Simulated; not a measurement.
# CoCl, r2SCAN: a self-consistent calculation at fixed positions

Program: an electronic-structure code (development build), plane waves with its own PAW datasets. The cell is a known structure type with other elements put in, then strained and with its atoms displaced. It was generated, and needn't be a real material.

## Input

Lengths are in Å, energies in eV and positions fractional. Keys for the starting density, mixing and convergence are left out.

```yaml
crystal:
  lattice:
    - [0.000561, 2.744197, 2.662662]
    - [2.560289, 0.025137, 2.638086]
    - [2.600362, 2.759695, -0.014937]
  atoms:
    - { symbol: Co, position: [0.489601, 0.483857, 0.520235] }
    - { symbol: Cl, position: [0.996429, 0.953897, 0.013706] }
kpoints:
  mp_grid: { grid: [6, 6, 6], shift: [0.0, 0.5, 0.0] }
magnetization:
  spin_polarized: false
scf:
  occupations: { method: fermi_dirac, width: 0.0645 }
  lower_state_search: "off"
hamiltonian:
  pseudopotentials: { kind: paw }
  xc: r2scan
basis:
  ecutwfc: 500
```

## Result

- Free energy: -6213.6300 eV per cell, -3106.8150 eV per atom (its zero depends on the PAW datasets)
- Energy extrapolated to zero smearing: -6213.5992 eV per cell
- Valence electrons: 24
- k-points at the start of the run: 108
- Spin: not polarised

Electrons near each atom are the smooth valence density's integral over a sphere (radii in Å: Co 1.39, Cl 1.28). The spheres may overlap, only waves up to 11 Å⁻¹ are summed, and the values aren't ionic charges.

| Atom | Electrons |
|---|---|
| Co 1 | 16.07 |
| Cl 2 | 6.21 |

Long-wave Fourier components of the smooth valence density, as its integral over the cell times exp(-iG·r), in electrons:

| h k l | d, Å | Re | Im |
|---|---|---|---|
| 0 0 1 | 3.096 | -9.10 | 1.32 |
| 1 0 0 | 3.071 | -9.16 | -0.76 |
| 1 1 1 | 3.071 | -9.26 | 0.32 |
| 0 1 0 | 3.033 | -9.25 | -0.26 |
| 1 0 1 | 2.739 | 15.0 | -0.93 |
| 1 1 0 | 2.658 | 14.4 | 2.83 |
| 0 1 1 | 2.580 | 14.3 | 0.23 |
| 2 1 1 | 1.911 | 10.4 | 1.26 |
| 0 1 -1 | 1.904 | 10.1 | 2.53 |
| 1 1 2 | 1.893 | 10.3 | -0.67 |
| 1 0 -1 | 1.865 | 10.0 | 1.87 |
| 1 -1 0 | 1.864 | 10.1 | -0.60 |
| 1 2 1 | 1.837 | 9.79 | 1.74 |
| 1 0 2 | 1.646 | -7.41 | 1.44 |

This state isn't known to be the ground state.
